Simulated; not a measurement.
# Pd2Si2Dy, r2SCAN: a self-consistent calculation at fixed positions

Program: an electronic-structure code (development build), plane waves with its own PAW datasets. The cell is a known structure type with other elements put in, at an estimated volume. It was generated, and needn't be a real material.

## Input

Lengths are in Å, energies in eV and positions fractional. Keys for the starting density, mixing and convergence are left out.

```yaml
crystal:
  lattice:
    - [0.0, 4.104377, 0.0]
    - [4.104377, 0.0, 0.0]
    - [2.052189, 2.052189, -4.872952]
  atoms:
    - { symbol: Pd, position: [0.75, 0.25, 0.5] }
    - { symbol: Pd, position: [0.25, 0.75, 0.5] }
    - { symbol: Si, position: [0.3877, 0.3877, 0.2246] }
    - { symbol: Si, position: [0.6123, 0.6123, 0.7754] }
    - { symbol: Dy, position: [0.0, 0.0, 0.0] }
kpoints:
  mp_grid: { grid: [5, 5, 4], shift: [0.5, 0.5, 0.0] }
magnetization:
  spin_polarized: false
scf:
  occupations: { method: fermi_dirac }
  lower_state_search: standard
hamiltonian:
  pseudopotentials: { kind: paw }
  xc: r2scan
basis:
  ecutwfc: 500
```

## Result

- Free energy: -25867.6864 eV per cell, -5173.5373 eV per atom (its zero depends on the PAW datasets)
- Energy extrapolated to zero smearing: -25867.5236 eV per cell
- Valence electrons: 64
- k-points at the start of the run: 51 (the crystal's symmetry wasn't imposed)
- Spin: not polarised

Electrons near each atom are the smooth valence density's integral over a sphere (radii in Å: Pd 1.40, Si 1.40, Dy 1.40). The spheres may overlap, only waves up to 11 Å⁻¹ are summed, and the values aren't ionic charges.

| Atom | Electrons |
|---|---|
| Pd 1 | 17.62 |
| Pd 2 | 17.62 |
| Si 3 | 3.87 |
| Si 4 | 3.87 |
| Dy 5 | 17.83 |

Long-wave Fourier components of the smooth valence density, as its integral over the cell times exp(-iG·r), in electrons:

| h k l | d, Å | Re | Im |
|---|---|---|---|
| 0 0 1 | 4.873 | -13.1 | 0.00 |
| 0 1 1 | 3.783 | 11.8 | 0.00 |
| 1 0 1 | 3.783 | 11.7 | 0.00 |
| 0 1 0 | 3.783 | 11.8 | 0.00 |
| 1 0 0 | 3.783 | 11.7 | 0.00 |
| 1 -1 0 | 2.902 | -8.48 | 0.00 |
| 1 1 1 | 2.902 | -8.48 | 0.00 |
| 0 1 2 | 2.547 | 11.6 | 0.00 |
| 1 0 2 | 2.547 | 11.6 | 0.00 |
| 0 1 -1 | 2.547 | 11.6 | 0.00 |
| 1 0 -1 | 2.547 | 11.6 | 0.00 |
| 1 1 2 | 2.494 | 30.7 | 0.00 |
| 1 -1 1 | 2.494 | 30.7 | 0.00 |
| 1 -1 -1 | 2.494 | 30.7 | 0.00 |

This state isn't known to be the ground state.
